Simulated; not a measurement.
# AlZn2Cl6, r2SCAN: a self-consistent calculation at fixed positions

Program: an electronic-structure code (development build), plane waves with its own PAW datasets. The cell is a known structure type with other elements put in, then strained and with its atoms displaced. It was generated, and needn't be a real material.

## Input

Lengths are in Å, energies in eV and positions fractional. Keys for the starting density, mixing and convergence are left out.

```yaml
crystal:
  lattice:
    - [6.481282, 0.041277, 0.012788]
    - [-3.204894, 5.649089, -0.02635]
    - [-3.217875, 1.84972, 5.695212]
  atoms:
    - { symbol: Al, position: [0.494029, 0.5096, 0.52389] }
    - { symbol: Zn, position: [0.759673, 0.200342, 0.273563] }
    - { symbol: Zn, position: [0.270221, 0.788011, 0.67851] }
    - { symbol: Cl, position: [0.376755, 0.303599, 0.205233] }
    - { symbol: Cl, position: [0.790317, 0.863035, 0.319413] }
    - { symbol: Cl, position: [0.209028, 0.658191, 0.322093] }
    - { symbol: Cl, position: [0.628072, 0.736738, 0.741367] }
    - { symbol: Cl, position: [0.285128, 0.163251, 0.80544] }
    - { symbol: Cl, position: [0.867415, 0.353657, 0.712557] }
kpoints:
  mp_grid: { grid: [4, 4, 3], shift: [0.0, 0.0, 0.5] }
magnetization:
  spin_polarized: false
scf:
  occupations: { method: fermi_dirac }
  lower_state_search: "off"
hamiltonian:
  pseudopotentials: { kind: paw }
  xc: r2scan
basis:
  ecutwfc: 500
```

## Result

- Free energy: -13701.3708 eV per cell, -1522.3745 eV per atom (its zero depends on the PAW datasets)
- Energy extrapolated to zero smearing: -13701.2996 eV per cell
- Valence electrons: 69
- k-points at the start of the run: 26
- Spin: not polarised

Electrons near each atom are the smooth valence density's integral over a sphere (radii in Å: Al 1.40, Zn 1.40, Cl 1.28). The spheres may overlap, only waves up to 11 Å⁻¹ are summed, and the values aren't ionic charges.

| Atom | Electrons |
|---|---|
| Al 1 | 2.36 |
| Zn 2 | 10.91 |
| Zn 3 | 10.81 |
| Cl 4 | 6.16 |
| Cl 5 | 6.29 |
| Cl 6 | 6.33 |
| Cl 7 | 6.35 |
| Cl 8 | 6.19 |
| Cl 9 | 6.16 |

Long-wave Fourier components of the smooth valence density, as its integral over the cell times exp(-iG·r), in electrons:

| h k l | d, Å | Re | Im |
|---|---|---|---|
| 0 0 1 | 5.708 | -10.8 | 0.25 |
| 0 1 0 | 5.393 | 1.79 | 0.20 |
| 1 0 0 | 5.372 | -4.81 | -1.27 |
| 1 -1 -1 | 5.309 | 2.62 | -2.92 |
| 1 0 -1 | 4.720 | -13.9 | 0.98 |
| 0 1 1 | 4.712 | -11.3 | -9.72 |
| 1 -1 0 | 4.699 | -10.8 | 4.43 |
| 0 1 -1 | 3.428 | 11.7 | -6.37 |
| 1 0 1 | 3.414 | 10.3 | -2.01 |
| 1 -1 -2 | 3.389 | 11.8 | -8.85 |
| 1 1 0 | 3.283 | 10.3 | 0.65 |
| 1 -2 -1 | 3.247 | 4.40 | -4.44 |
| 2 -1 -1 | 3.240 | 5.58 | -4.21 |
| 1 -1 1 | 2.930 | 11.4 | -3.54 |

This state isn't known to be the ground state.
